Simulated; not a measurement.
# Pd2PrAl3, PBE: a self-consistent calculation at fixed positions

Program: an electronic-structure code (development build), plane waves with its own PAW datasets. The cell is a known structure type with other elements put in, at an estimated volume. It was generated, and needn't be a real material.

## Input

Lengths are in Å, energies in eV and positions fractional. Keys for the starting density, mixing and convergence are left out.

```yaml
crystal:
  lattice:
    - [2.689806, 4.658879, 0.0]
    - [-2.689806, 4.658879, 0.0]
    - [0.0, 0.0, 4.173729]
  atoms:
    - { symbol: Pd, position: [0.3333, 0.3334, 0.0] }
    - { symbol: Pd, position: [0.6666, 0.6667, 0.0] }
    - { symbol: Pr, position: [0.0, 0.0, 0.0] }
    - { symbol: Al, position: [0.5, 0.5, 0.5] }
    - { symbol: Al, position: [0.5, 0.0, 0.5] }
    - { symbol: Al, position: [0.0, 0.5, 0.5] }
kpoints:
  mp_grid: { grid: [4, 4, 4], shift: [0.0, 0.0, 0.0] }
magnetization:
  spin_polarized: false
scf:
  occupations: { method: fermi_dirac }
  lower_state_search: "off"
hamiltonian:
  pseudopotentials: { kind: paw }
  xc: pbe
basis:
  ecutwfc: 420
```

## Result

- Free energy: -22497.1002 eV per cell, -3749.5167 eV per atom (its zero depends on the PAW datasets)
- Energy extrapolated to zero smearing: -22496.8831 eV per cell
- Valence electrons: 58
- k-points at the start of the run: 21
- Spin: not polarised

Electrons near each atom are the smooth valence density's integral over a sphere (radii in Å: Pd 1.40, Pr 1.40, Al 1.40). The spheres may overlap, only waves up to 11 Å⁻¹ are summed, and the values aren't ionic charges.

| Atom | Electrons |
|---|---|
| Pd 1 | 17.53 |
| Pd 2 | 17.53 |
| Pr 3 | 10.41 |
| Al 4 | 2.36 |
| Al 5 | 2.36 |
| Al 6 | 2.36 |

Long-wave Fourier components of the smooth valence density, as its integral over the cell times exp(-iG·r), in electrons:

| h k l | d, Å | Re | Im |
|---|---|---|---|
| 0 1 0 | 4.659 | -7.61 | 0.00 |
| 1 0 0 | 4.659 | -7.61 | 0.00 |
| 1 1 0 | 4.659 | -7.60 | 0.00 |
| 0 0 1 | 4.174 | 32.7 | 0.00 |
| 0 1 1 | 3.109 | -5.55 | 0.00 |
| 0 1 -1 | 3.109 | -5.55 | 0.00 |
| 1 0 1 | 3.109 | -5.55 | 0.00 |
| 1 0 -1 | 3.109 | -5.55 | 0.00 |
| 1 1 1 | 3.109 | -5.55 | 0.00 |
| 1 1 -1 | 3.109 | -5.55 | 0.00 |
| 1 -1 0 | 2.690 | 25.5 | 0.01 |
| 1 2 0 | 2.690 | 25.5 | -0.01 |
| 2 1 0 | 2.690 | 25.5 | 0.01 |
| 0 2 0 | 2.329 | -5.47 | 0.01 |

This state isn't known to be the ground state.
